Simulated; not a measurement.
# FeCr, PBE: a self-consistent calculation at fixed positions

Program: an electronic-structure code (development build), plane waves with its own PAW datasets. The cell is a known structure type with other elements put in, at an estimated volume, with no exact symmetry. It was generated, and needn't be a real material.

## Input

Lengths are in Å, energies in eV and positions fractional. Keys for the starting density, mixing and convergence are left out.

```yaml
crystal:
  lattice:
    - [2.94351977, -0.0305152, -0.10570024]
    - [0.01336253, 2.9776015, 0.0193305]
    - [0.13454425, -0.09000748, 3.02477013]
  atoms:
    - { symbol: Fe, position: [0.008707869, 0.96233862, 0.998993639], spin: 3.91, spin_axis: [0.23928, -0.8927, -0.38188] }
    - { symbol: Cr, position: [0.494148979, 0.487748951, 0.501194525], spin: 2.93, spin_axis: [0.25036, 0.22432, 0.94181] }
kpoints:
  mp_grid: { grid: [6, 6, 6], shift: [0.0, 0.5, 0.5] }
magnetization:
  noncollinear: true
  spin_orbit: false
scf:
  occupations: { method: gaussian, width: 0.2781 }
hamiltonian:
  pseudopotentials: { kind: paw }
  xc: pbe
basis:
  ecutwfc: 420
```

## Result

The moments were held by a constraint that the input above leaves out: spin_locking {"lock_directions": true}.

- Free energy: -7857.6211 eV per cell, -3928.8105 eV per atom (its zero depends on the PAW datasets)
- Energy extrapolated to zero smearing: -7857.5656 eV per cell
- Valence electrons: 30
- k-points at the start of the run: 108
- Spin: spinor wavefunctions
- Total spin moment of the cell: about (0.8, -1.8, 0.2) μB

Electrons near each atom are the smooth valence density's integral over a sphere (radii in Å: Fe 1.40, Cr 1.40). The spheres may overlap, only waves up to 11 Å⁻¹ are summed, and the values aren't ionic charges. The spin moments are the program's own, under a smooth weight round each atom that overlaps its neighbours', so an atom can show some of a neighbour's spin and they needn't add up to the total.

| Atom | Electrons | Spin moment (x, y, z), μB |
|---|---|---|
| Fe 1 | 15.73 | 0.55, -2.00, -0.83 |
| Cr 2 | 13.46 | 0.25, 0.22, 0.93 |

Long-wave Fourier components of the smooth valence density, as its integral over the cell times exp(-iG·r), in electrons:

| h k l | d, Å | Re | Im |
|---|---|---|---|
| 0 0 1 | 3.028 | 2.05 | 0.15 |
| 0 1 0 | 2.977 | 1.76 | 1.96 |
| 1 0 0 | 2.945 | 2.04 | -0.97 |
| 0 1 -1 | 2.148 | 15.7 | 2.63 |
| 1 0 1 | 2.121 | 15.8 | -0.22 |
| 1 0 -1 | 2.102 | 15.6 | -0.23 |
| 1 -1 0 | 2.100 | 15.2 | -2.78 |
| 0 1 1 | 2.099 | 15.3 | 2.58 |
| 1 1 0 | 2.088 | 15.3 | 2.35 |
| 1 -1 1 | 1.744 | 1.36 | -1.76 |
| 1 1 -1 | 1.727 | 1.56 | 0.58 |
| 1 1 1 | 1.711 | 1.52 | 0.74 |
| 1 -1 -1 | 1.708 | 1.31 | -1.88 |
| 0 0 2 | 1.514 | 10.5 | 0.01 |
